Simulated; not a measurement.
# Sr4AgAs2, PBE: a self-consistent calculation at fixed positions

Program: an electronic-structure code (development build), plane waves with its own PAW datasets. The cell is a known structure type with other elements put in, at an estimated volume. It was generated, and needn't be a real material.

## Input

Lengths are in Å, energies in eV and positions fractional. Keys for the starting density, mixing and convergence are left out.

```yaml
crystal:
  lattice:
    - [5.646475, 0.0, 0.0]
    - [-2.823237, 4.889991, 0.0]
    - [-2.823237, 1.629997, 9.001369]
  atoms:
    - { symbol: Sr, position: [0.20859, 0.79141, 0.62577] }
    - { symbol: Sr, position: [0.79141, 0.20859, 0.37423] }
    - { symbol: Sr, position: [0.39171, 0.60829, 0.17513] }
    - { symbol: Sr, position: [0.60829, 0.39171, 0.82487] }
    - { symbol: Ag, position: [0.0, 0.0, 0.0] }
    - { symbol: As, position: [0.0892, 0.9108, 0.2676] }
    - { symbol: As, position: [0.9108, 0.0892, 0.7324] }
kpoints:
  mp_grid: { grid: [4, 4, 2], shift: [0.0, 0.0, 0.0] }
magnetization:
  spin_polarized: false
scf:
  occupations: { method: fermi_dirac, width: 0.0221 }
  lower_state_search: "off"
hamiltonian:
  pseudopotentials: { kind: paw }
  xc: pbe
basis:
  ecutwfc: 420
```

## Result

- Free energy: -31483.5758 eV per cell, -4497.6537 eV per atom (its zero depends on the PAW datasets)
- Energy extrapolated to zero smearing: -31483.5702 eV per cell
- Valence electrons: 89
- k-points at the start of the run: 14
- Spin: not polarised

Electrons near each atom are the smooth valence density's integral over a sphere (radii in Å: Sr 1.40, Ag 1.40, As 1.40). The spheres may overlap, only waves up to 11 Å⁻¹ are summed, and the values aren't ionic charges.

| Atom | Electrons |
|---|---|
| Sr 1 | 8.00 |
| Sr 2 | 8.00 |
| Sr 3 | 7.99 |
| Sr 4 | 7.99 |
| Ag 5 | 18.18 |
| As 6 | 14.08 |
| As 7 | 14.08 |

Long-wave Fourier components of the smooth valence density, as its integral over the cell times exp(-iG·r), in electrons:

| h k l | d, Å | Re | Im |
|---|---|---|---|
| 0 0 1 | 9.001 | 10.5 | 0.00 |
| 0 1 0 | 4.812 | 30.4 | 0.00 |
| 1 0 0 | 4.812 | 30.4 | 0.00 |
| 1 -1 -1 | 4.812 | 30.4 | 0.00 |
| 0 1 1 | 4.598 | 17.9 | 0.00 |
| 1 0 -1 | 4.598 | 17.9 | 0.00 |
| 1 -1 0 | 4.598 | 17.9 | 0.00 |
| 0 0 2 | 4.501 | -16.3 | 0.00 |
| 0 1 -1 | 3.960 | -4.74 | 0.00 |
| 1 0 1 | 3.960 | -4.74 | 0.00 |
| 1 -1 -2 | 3.960 | -4.73 | 0.00 |
| 0 1 2 | 3.625 | 14.2 | 0.00 |
| 1 0 -2 | 3.625 | 14.2 | 0.00 |
| 1 -1 1 | 3.625 | 14.2 | 0.00 |

This state isn't known to be the ground state.
